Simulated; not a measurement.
# Rb2O9PbNb2, PBEsol: a self-consistent calculation at fixed positions

Program: an electronic-structure code (development build), plane waves with its own PAW datasets. The cell is a known structure type with other elements put in, then strained and with its atoms displaced. It was generated, and needn't be a real material.

## Input

Lengths are in Å, energies in eV and positions fractional. Keys for the starting density, mixing and convergence are left out.

```yaml
crystal:
  lattice:
    - [-2.842939, 2.775381, 0.209098]
    - [2.336086, 0.464224, 13.00108]
    - [2.744361, 2.677001, 0.012236]
  atoms:
    - { symbol: Rb, position: [0.22991, 0.402022, 0.74946] }
    - { symbol: Rb, position: [0.768589, 0.604367, 0.176269] }
    - { symbol: O, position: [0.218893, 0.502329, 0.236694] }
    - { symbol: O, position: [0.491237, 0.001223, 0.504985] }
    - { symbol: Pb, position: [0.035781, 0.004173, 0.013542] }
    - { symbol: O, position: [0.059507, 0.169088, 0.439297] }
    - { symbol: O, position: [0.390677, 0.824986, 0.128046] }
    - { symbol: Nb, position: [0.39028, 0.811258, 0.606809] }
    - { symbol: Nb, position: [0.618334, 0.174839, 0.414034] }
    - { symbol: O, position: [0.301988, 0.650714, 0.648366] }
    - { symbol: O, position: [0.648747, 0.346454, 0.292096] }
    - { symbol: O, position: [0.974592, 0.844511, 0.579326] }
    - { symbol: O, position: [0.62862, 0.17858, 0.91738] }
    - { symbol: O, position: [0.74218, 0.489341, 0.76358] }
kpoints:
  mp_grid: { grid: [5, 2, 5], shift: [0.0, 0.0, 0.5] }
magnetization:
  spin_polarized: false
scf:
  occupations: { method: fermi_dirac }
  lower_state_search: "off"
hamiltonian:
  pseudopotentials: { kind: paw }
  xc: pbesol
basis:
  ecutwfc: 420
```

## Result

- Free energy: -32219.9795 eV per cell, -2301.4271 eV per atom (its zero depends on the PAW datasets)
- Energy extrapolated to zero smearing: -32219.8002 eV per cell
- Valence electrons: 112
- k-points at the start of the run: 26
- Spin: not polarised

Electrons near each atom are the smooth valence density's integral over a sphere (radii in Å: Rb 1.40, O 0.95, Pb 1.40, Nb 1.40). The spheres may overlap, only waves up to 11 Å⁻¹ are summed, and the values aren't ionic charges.

| Atom | Electrons |
|---|---|
| Rb 1 | 7.72 |
| Rb 2 | 7.67 |
| O 3 | 5.34 |
| O 4 | 5.53 |
| Pb 5 | 11.76 |
| O 6 | 5.79 |
| O 7 | 5.81 |
| Nb 8 | 12.33 |
| Nb 9 | 12.17 |
| O 10 | 5.43 |
| O 11 | 5.36 |
| O 12 | 5.81 |
| O 13 | 5.78 |
| O 14 | 5.32 |

Long-wave Fourier components of the smooth valence density, as its integral over the cell times exp(-iG·r), in electrons:

| h k l | d, Å | Re | Im |
|---|---|---|---|
| 0 1 0 | 13.045 | 8.52 | -0.37 |
| 0 2 0 | 6.522 | 3.22 | -1.02 |
| 0 3 0 | 4.348 | -18.7 | -2.22 |
| 1 0 0 | 3.973 | -9.00 | -3.28 |
| 1 -1 0 | 3.851 | -13.7 | -1.69 |
| 0 1 1 | 3.796 | -10.5 | -1.13 |
| 0 0 1 | 3.787 | -11.7 | -0.63 |
| 1 1 0 | 3.752 | 16.1 | -1.36 |
| 0 2 1 | 3.518 | 6.59 | -0.65 |
| 0 1 -1 | 3.497 | 4.02 | 0.52 |
| 1 -2 0 | 3.466 | 2.28 | -0.65 |
| 1 2 0 | 3.325 | 23.7 | -2.44 |
| 0 4 0 | 3.261 | -3.28 | 1.01 |
| 0 3 1 | 3.101 | 18.7 | 0.13 |

This state isn't known to be the ground state.
